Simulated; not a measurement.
# BaHo2NiO5, PBE: a self-consistent calculation at fixed positions

Program: an electronic-structure code (development build), plane waves with its own PAW datasets. The cell is a known structure type with other elements put in, then strained and with its atoms displaced. It was generated, and needn't be a real material.

## Input

Lengths are in Å, energies in eV and positions fractional. Keys for the starting density, mixing and convergence are left out.

```yaml
crystal:
  lattice:
    - [0.028814, 5.552752, -0.004594]
    - [3.737155, 0.018668, 0.122067]
    - [1.697617, 2.79023, -5.462054]
  atoms:
    - { symbol: Ba, position: [0.994598, 0.009465, 0.003192] }
    - { symbol: Ho, position: [0.713794, 0.207269, 0.595436] }
    - { symbol: Ho, position: [0.302512, 0.809471, 0.394989] }
    - { symbol: Ni, position: [0.490488, 0.493873, 0.000785] }
    - { symbol: O, position: [0.122794, 0.364833, 0.287462] }
    - { symbol: O, position: [0.582966, 0.33976, 0.301146] }
    - { symbol: O, position: [0.876312, 0.654628, 0.713915] }
    - { symbol: O, position: [0.402149, 0.647944, 0.701188] }
    - { symbol: O, position: [0.496792, 0.991478, 0.000732] }
kpoints:
  mp_grid: { grid: [4, 5, 3], shift: [0.0, 0.0, 0.5] }
magnetization:
  spin_polarized: false
scf:
  occupations: { method: fermi_dirac }
  lower_state_search: "off"
hamiltonian:
  pseudopotentials: { kind: paw }
  xc: pbe
basis:
  ecutwfc: 420
```

## Result

- Free energy: -37269.3673 eV per cell, -4141.0408 eV per atom (its zero depends on the PAW datasets)
- Energy extrapolated to zero smearing: -37268.6998 eV per cell
- Valence electrons: 100
- k-points at the start of the run: 31
- Spin: not polarised

Electrons near each atom are the smooth valence density's integral over a sphere (radii in Å: Ba 1.40, Ho 1.40, Ni 1.38, O 0.95). The spheres may overlap, only waves up to 11 Å⁻¹ are summed, and the values aren't ionic charges.

| Atom | Electrons |
|---|---|
| Ba 1 | 7.43 |
| Ho 2 | 19.21 |
| Ho 3 | 19.26 |
| Ni 4 | 18.38 |
| O 5 | 5.70 |
| O 6 | 5.68 |
| O 7 | 5.68 |
| O 8 | 5.66 |
| O 9 | 5.81 |

Long-wave Fourier components of the smooth valence density, as its integral over the cell times exp(-iG·r), in electrons:

| h k l | d, Å | Re | Im |
|---|---|---|---|
| 0 0 1 | 5.512 | -6.16 | -1.07 |
| 1 0 1 | 4.963 | -27.7 | -0.26 |
| 1 0 0 | 4.955 | -25.9 | -0.77 |
| 0 1 0 | 3.607 | -7.24 | -0.92 |
| 0 1 1 | 3.465 | -8.25 | -0.58 |
| 1 1 1 | 3.111 | -13.5 | 2.85 |
| 1 -1 0 | 3.082 | -13.7 | 0.80 |
| 1 0 2 | 3.067 | 8.71 | -0.42 |
| 1 0 -1 | 3.061 | 9.53 | -2.66 |
| 2 0 1 | 2.776 | 28.7 | -0.83 |
| 1 1 0 | 2.775 | 32.1 | -0.13 |
| 1 -1 1 | 2.756 | 31.4 | 1.70 |
| 0 0 2 | 2.756 | 13.4 | 0.35 |
| 0 1 -1 | 2.709 | -10.4 | 1.21 |

This state isn't known to be the ground state.
